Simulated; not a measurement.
# Ba2Sn2Zn2, r2SCAN0: a self-consistent calculation at fixed positions

Program: an electronic-structure code (development build), plane waves with its own PAW datasets. The cell is a known structure type with other elements put in, then strained and with its atoms displaced. It was generated, and needn't be a real material.

## Input

Lengths are in Å, energies in eV and positions fractional. Keys for the starting density, mixing and convergence are left out.

```yaml
crystal:
  lattice:
    - [2.340549, 4.07422, 0.057877]
    - [-2.262088, 4.028921, 0.043544]
    - [0.031635, 0.129244, 9.955944]
  atoms:
    - { symbol: Ba, position: [0.041447, 0.00261, 0.98436] }
    - { symbol: Ba, position: [0.00882, 0.047005, 0.510005] }
    - { symbol: Sn, position: [0.318897, 0.364439, 0.269409] }
    - { symbol: Sn, position: [0.738184, 0.614863, 0.744647] }
    - { symbol: Zn, position: [0.364726, 0.318611, 0.726372] }
    - { symbol: Zn, position: [0.744788, 0.593684, 0.259817] }
kpoints:
  mp_grid: { grid: [3, 3, 1], shift: [0, 0, 0] }
magnetization:
  spin_polarized: false
scf:
  occupations: { method: cold, width: 0.0516 }
hamiltonian:
  pseudopotentials: { kind: paw }
  xc: r2scan0
basis:
  ecutwfc: 500
```

## Result

The hybrid ran on the mesh above. Its free energy and density were then corrected to a 5×5×2 mesh, by adding the change that an r2SCAN run showed between the two meshes.

- Free energy: -30657.7113 eV per cell, -5109.6186 eV per atom (its zero depends on the PAW datasets)
- Valence electrons: 72
- k-points at the start of the run: 5
- Spin: not polarised

Electrons near each atom are the smooth valence density's integral over a sphere (radii in Å: Ba 1.40, Sn 1.40, Zn 1.40). The spheres may overlap, only waves up to 11 Å⁻¹ are summed, and the values aren't ionic charges.

| Atom | Electrons |
|---|---|
| Ba 1 | 7.33 |
| Ba 2 | 7.38 |
| Sn 3 | 12.40 |
| Sn 4 | 12.44 |
| Zn 5 | 11.25 |
| Zn 6 | 11.30 |

Long-wave Fourier components of the smooth valence density, as the integral over the cell of the density times exp(-iG·r), in electrons:

| h k l | d, Å | Re | Im |
|---|---|---|---|
| 0 0 1 | 9.953 | -4.54 | 1.40 |
| 0 0 2 | 4.977 | -29.9 | 0.65 |
| 1 1 0 | 4.050 | -9.49 | -1.45 |
| 1 0 0 | 4.035 | -1.50 | 1.72 |
| 0 1 0 | 3.968 | -16.3 | -5.88 |
| 1 1 1 | 3.785 | 2.10 | -1.34 |
| 1 0 1 | 3.763 | -0.80 | -1.48 |
| 1 1 -1 | 3.719 | 1.27 | -1.21 |
| 1 0 -1 | 3.716 | 3.28 | 2.04 |
| 0 1 1 | 3.696 | 2.29 | 6.60 |
| 0 1 -1 | 3.677 | 2.13 | -0.78 |
| 0 0 3 | 3.318 | 9.40 | 2.08 |
| 1 1 2 | 3.181 | 24.5 | -3.10 |
| 1 0 2 | 3.162 | 16.7 | -3.48 |

This state isn't known to be the ground state.
